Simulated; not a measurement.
# Bi2W3, revPBE with spin-orbit coupling: a self-consistent calculation at fixed positions

Program: an electronic-structure code (development build), plane waves with its own PAW datasets. The cell is a known structure type with other elements put in, at an estimated volume. It was generated, and needn't be a real material.

## Input

Lengths are in Å, energies in eV and positions fractional. Keys for the starting density, mixing and convergence are left out.

```yaml
crystal:
  lattice:
    - [1.909589, 3.307502, 0.0]
    - [-1.909589, 3.307502, 0.0]
    - [0.0, -2.205002, 8.799256]
  atoms:
    - { symbol: Bi, position: [0.4008, 0.4008, 0.2024] }
    - { symbol: Bi, position: [0.5992, 0.5992, 0.7976] }
    - { symbol: W, position: [0.0, 0.0, 0.0], spin: 1, spin_axis: [0.0, -0.24307, 0.97001] }
    - { symbol: W, position: [0.2117, 0.2117, 0.6351], spin: 1, spin_axis: [0.0, -0.24307, 0.97001] }
    - { symbol: W, position: [0.7883, 0.7883, 0.3649], spin: 1, spin_axis: [0.0, -0.24307, 0.97001] }
kpoints:
  mp_grid: { grid: [6, 6, 2], shift: [0.0, 0.0, 0.0] }
magnetization:
  noncollinear: true
  spin_orbit: true
scf:
  occupations: { method: fermi_dirac }
hamiltonian:
  pseudopotentials: { kind: paw_fr }
  xc: revpbe
basis:
  ecutwfc: 420
```

## Result

- Free energy: -56142.5534 eV per cell, -11228.5107 eV per atom (its zero depends on the PAW datasets)
- Energy extrapolated to zero smearing: -56142.4122 eV per cell
- Valence electrons: 72
- k-points at the start of the run: 26
- Spin: spinor wavefunctions
- Total spin moment of the cell: about (0.0, 0.0, 0.1) μB

Electrons near each atom are the smooth valence density's integral over a sphere (radii in Å: Bi 1.40, W 1.40). The spheres may overlap, only waves up to 11 Å⁻¹ are summed, and the values aren't ionic charges. The spin moments are the program's own, under a smooth weight round each atom that overlaps its neighbours', so an atom can show some of a neighbour's spin and they needn't add up to the total.

| Atom | Electrons | Spin moment (x, y, z), μB |
|---|---|---|
| Bi 1 | 13.37 | 0.00, 0.00, 0.00 |
| Bi 2 | 13.37 | 0.00, 0.00, 0.00 |
| W 3 | 12.29 | 0.00, -0.02, 0.03 |
| W 4 | 12.26 | 0.00, 0.00, 0.01 |
| W 5 | 12.26 | 0.00, 0.00, 0.01 |

Long-wave Fourier components of the smooth valence density, as its integral over the cell times exp(-iG·r), in electrons:

| h k l | d, Å | Re | Im |
|---|---|---|---|
| 0 0 1 | 8.799 | 3.92 | 0.00 |
| 0 0 2 | 4.400 | -10.2 | 0.00 |
| 0 1 0 | 3.282 | -2.18 | 0.00 |
| 1 0 0 | 3.282 | -2.18 | 0.00 |
| 1 1 -1 | 3.282 | -2.18 | 0.00 |
| 0 1 -1 | 3.208 | -0.64 | 0.00 |
| 1 0 -1 | 3.208 | -0.64 | 0.00 |
| 1 1 0 | 3.208 | -0.64 | 0.00 |
| 0 1 1 | 2.957 | 3.00 | 0.00 |
| 1 0 1 | 2.957 | 3.00 | 0.00 |
| 1 1 -2 | 2.957 | 3.01 | 0.00 |
| 0 0 3 | 2.933 | 6.78 | 0.00 |
| 0 1 -2 | 2.803 | 33.8 | 0.00 |
| 1 0 -2 | 2.803 | 33.8 | 0.00 |

This state isn't known to be the ground state.
